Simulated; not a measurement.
# Au2Zr6, r2SCAN: a self-consistent calculation at fixed positions

Program: an electronic-structure code (development build), plane waves with its own PAW datasets. The cell is disordered. It was generated, and needn't be a real material.

## Input

Lengths are in Å, energies in eV and positions fractional. Keys for the starting density, mixing and convergence are left out.

```yaml
crystal:
  lattice:
    - [5.665567, 0.059264, -0.194749]
    - [0.399243, 4.654901, 0.1695]
    - [0.384885, -1.479726, 6.431555]
  atoms:
    - { symbol: Au, position: [0.485391, 0.6613, 0.053645] }
    - { symbol: Au, position: [0.616815, 0.149032, 0.830142] }
    - { symbol: Zr, position: [0.559136, 0.823609, 0.45843] }
    - { symbol: Zr, position: [0.174566, 0.27752, 0.450054] }
    - { symbol: Zr, position: [0.163999, 0.051726, 0.89312] }
    - { symbol: Zr, position: [0.032136, 0.705187, 0.195552] }
    - { symbol: Zr, position: [0.843912, 0.606421, 0.770621] }
    - { symbol: Zr, position: [0.725337, 0.247287, 0.228842] }
kpoints:
  mp_grid: { grid: [3, 4, 3], shift: [0.0, 0.5, 0.5] }
magnetization:
  spin_polarized: false
scf:
  occupations: { method: fermi_dirac }
  lower_state_search: "off"
hamiltonian:
  pseudopotentials: { kind: paw }
  xc: r2scan
basis:
  ecutwfc: 500
```

## Result

- Free energy: -51494.7703 eV per cell, -6436.8463 eV per atom (its zero depends on the PAW datasets)
- Energy extrapolated to zero smearing: -51494.6243 eV per cell
- Valence electrons: 110
- k-points at the start of the run: 18
- Spin: not polarised

Electrons near each atom are the smooth valence density's integral over a sphere (radii in Å: Au 1.40, Zr 1.40). The spheres may overlap, only waves up to 11 Å⁻¹ are summed, and the values aren't ionic charges.

| Atom | Electrons |
|---|---|
| Au 1 | 18.23 |
| Au 2 | 18.28 |
| Zr 3 | 10.22 |
| Zr 4 | 10.08 |
| Zr 5 | 10.05 |
| Zr 6 | 10.27 |
| Zr 7 | 10.27 |
| Zr 8 | 10.27 |

Long-wave Fourier components of the smooth valence density, as its integral over the cell times exp(-iG·r), in electrons:

| h k l | d, Å | Re | Im |
|---|---|---|---|
| 0 0 1 | 6.494 | 18.8 | 0.25 |
| 1 0 0 | 5.639 | -14.8 | 11.8 |
| 0 1 0 | 4.573 | 2.48 | 2.14 |
| 1 0 1 | 4.346 | -15.5 | 0.31 |
| 1 0 -1 | 4.175 | -2.44 | 6.55 |
| 0 1 -1 | 4.116 | -10.7 | -3.18 |
| 1 1 0 | 3.740 | -1.55 | -5.21 |
| 0 1 1 | 3.450 | 8.07 | 15.1 |
| 1 1 -1 | 3.432 | 23.0 | 9.66 |
| 1 -1 0 | 3.390 | -6.27 | 1.79 |
| 0 0 2 | 3.247 | -2.17 | 11.9 |
| 1 -1 1 | 3.227 | 8.50 | -7.95 |
| 1 1 1 | 3.079 | 15.1 | -9.12 |
| 0 1 -2 | 2.915 | -17.5 | -5.28 |

This state isn't known to be the ground state.
